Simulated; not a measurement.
# BiAgCs2Br6, PBE: a self-consistent calculation at fixed positions

Program: an electronic-structure code (development build), plane waves with its own PAW datasets. The cell matches entry 4131244 of the Crystallography Open Database, at 0.997 times its volume per atom.

## Input

Lengths are in Å, energies in eV and positions fractional. Keys for the starting density, mixing and convergence are left out.

```yaml
crystal:
  lattice:
    - [0.0, 5.609896, 5.609896]
    - [5.609896, 0.0, 5.609896]
    - [5.609896, 5.609896, 0.0]
  atoms:
    - { symbol: Bi, position: [0.0, 0.0, 0.0] }
    - { symbol: Ag, position: [0.5, 0.5, 0.5] }
    - { symbol: Cs, position: [0.25, 0.25, 0.25] }
    - { symbol: Cs, position: [0.75, 0.75, 0.75] }
    - { symbol: Br, position: [0.25055, 0.74945, 0.25055] }
    - { symbol: Br, position: [0.25055, 0.74945, 0.74945] }
    - { symbol: Br, position: [0.74945, 0.25055, 0.74945] }
    - { symbol: Br, position: [0.74945, 0.25055, 0.25055] }
    - { symbol: Br, position: [0.25055, 0.25055, 0.74945] }
    - { symbol: Br, position: [0.74945, 0.74945, 0.25055] }
kpoints:
  mp_grid: { grid: [3, 3, 3], shift: [0.0, 0.0, 0.0] }
magnetization:
  spin_polarized: false
scf:
  occupations: { method: methfessel_paxton, width: 0.0306 }
  lower_state_search: "off"
hamiltonian:
  pseudopotentials: { kind: paw }
  xc: pbe
basis:
  ecutwfc: 420
```

## Result

- Free energy: -48039.0189 eV per cell, -4803.9019 eV per atom (its zero depends on the PAW datasets)
- Energy extrapolated to zero smearing: -48039.0189 eV per cell
- Valence electrons: 94
- k-points at the start of the run: 4
- Spin: not polarised

Electrons near each atom are the smooth valence density's integral over a sphere (radii in Å: Bi 1.40, Ag 1.40, Cs 1.40, Br 1.40). The spheres may overlap, only waves up to 11 Å⁻¹ are summed, and the values aren't ionic charges.

| Atom | Electrons |
|---|---|
| Bi 1 | 12.64 |
| Ag 2 | 17.90 |
| Cs 3 | 6.67 |
| Cs 4 | 6.67 |
| Br 5 | 6.09 |
| Br 6 | 6.09 |
| Br 7 | 6.09 |
| Br 8 | 6.09 |
| Br 9 | 6.09 |
| Br 10 | 6.09 |

Long-wave Fourier components of the smooth valence density, as its integral over the cell times exp(-iG·r), in electrons:

| h k l | d, Å | Re | Im |
|---|---|---|---|
| 0 0 1 | 6.478 | -4.71 | 0.00 |
| 0 1 0 | 6.478 | -4.71 | 0.00 |
| 1 0 0 | 6.478 | -4.71 | 0.00 |
| 1 1 1 | 6.478 | -4.71 | 0.00 |
| 0 1 1 | 5.610 | 27.0 | 0.00 |
| 1 0 1 | 5.610 | 27.0 | 0.00 |
| 1 1 0 | 5.610 | 27.0 | 0.00 |
| 0 1 -1 | 3.967 | 25.3 | 0.00 |
| 1 0 -1 | 3.967 | 25.3 | 0.00 |
| 1 1 2 | 3.967 | 25.3 | 0.00 |
| 1 -1 0 | 3.967 | 25.3 | 0.00 |
| 1 2 1 | 3.967 | 25.3 | 0.00 |
| 2 1 1 | 3.967 | 25.3 | 0.00 |
| 0 1 2 | 3.383 | -4.88 | 0.00 |

This state isn't known to be the ground state.
